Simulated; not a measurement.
# Rb7O2Au5, r2SCAN: a self-consistent calculation at fixed positions

Program: an electronic-structure code (development build), plane waves with its own PAW datasets. The cell is a slab in vacuum. It was generated, and needn't be a real material.

## Input

Lengths are in Å, energies in eV and positions fractional. Keys for the starting density, mixing and convergence are left out.

```yaml
crystal:
  lattice:
    - [5.705124, 0.0, 0.0]
    - [0.07441, -9.310643, 0.0]
    - [0.0, 0.0, 23.35111331]
  atoms:
    - { symbol: Rb, position: [0.406969, 0.928266, 0.63320357] }
    - { symbol: O, position: [0.444516, 0.616676, 0.6237073] }
    - { symbol: O, position: [0.39435, 0.193, 0.62661515] }
    - { symbol: Au, position: [0.441883, 0.434727, 0.61922742] }
    - { symbol: Au, position: [0.934833, 0.421405, 0.48227446] }
    - { symbol: Au, position: [0.41909, 0.931383, 0.396747] }
    - { symbol: Rb, position: [0.89098, 0.228006, 0.61568919] }
    - { symbol: Rb, position: [0.939528, 0.650465, 0.61920552] }
    - { symbol: Rb, position: [0.412701, 0.657823, 0.49752074] }
    - { symbol: Rb, position: [0.403151, 0.190733, 0.50388392] }
    - { symbol: Rb, position: [0.9547, 0.687776, 0.37430304] }
    - { symbol: Rb, position: [0.911721, 0.149153, 0.38297263] }
    - { symbol: Au, position: [0.419073, 0.44156, 0.36679643] }
    - { symbol: Au, position: [0.923374, 0.927131, 0.50367744] }
kpoints:
  mp_grid: { grid: [3, 2, 1], shift: [0.5, 0.0, 0.0] }
magnetization:
  spin_polarized: false
scf:
  occupations: { method: fermi_dirac }
hamiltonian:
  pseudopotentials: { kind: paw }
  xc: r2scan
basis:
  ecutwfc: 500
```

## Result

- Free energy: -89901.0652 eV per cell, -6421.5047 eV per atom (its zero depends on the PAW datasets)
- Energy extrapolated to zero smearing: -89901.0531 eV per cell
- Valence electrons: 170
- k-points at the start of the run: 4
- Spin: not polarised

Electrons near each atom are the smooth valence density's integral over a sphere (radii in Å: Rb 1.40, O 0.95, Au 1.40). The spheres may overlap, only waves up to 11 Å⁻¹ are summed, and the values aren't ionic charges.

| Atom | Electrons |
|---|---|
| Rb 1 | 7.50 |
| O 2 | 5.86 |
| O 3 | 5.54 |
| Au 4 | 18.49 |
| Au 5 | 17.80 |
| Au 6 | 17.79 |
| Rb 7 | 7.48 |
| Rb 8 | 7.47 |
| Rb 9 | 7.46 |
| Rb 10 | 7.47 |
| Rb 11 | 7.44 |
| Rb 12 | 7.45 |
| Au 13 | 17.76 |
| Au 14 | 17.77 |

Long-wave Fourier components of the smooth valence density, as its integral over the cell times exp(-iG·r), in electrons:

| h k l | d, Å | Re | Im |
|---|---|---|---|
| 0 0 1 | 23.351 | -137 | 0.58 |
| 0 0 2 | 11.676 | 59.2 | 0.48 |
| 0 1 0 | 9.311 | -15.4 | -6.39 |
| 0 1 1 | 8.649 | 13.9 | -1.59 |
| 0 1 -1 | 8.649 | 5.21 | 10.6 |
| 0 0 3 | 7.784 | 16.1 | -3.78 |
| 0 1 2 | 7.279 | -3.13 | 11.0 |
| 0 1 -2 | 7.279 | 10.5 | -11.2 |
| 0 1 3 | 5.972 | -8.15 | -16.2 |
| 0 1 -3 | 5.972 | -20.5 | 8.65 |
| 0 0 4 | 5.838 | -47.6 | 8.33 |
| 1 0 0 | 5.705 | -18.2 | -12.5 |
| 1 0 1 | 5.542 | 7.38 | 2.46 |
| 1 0 -1 | 5.542 | 8.06 | 11.2 |

This state isn't known to be the ground state.
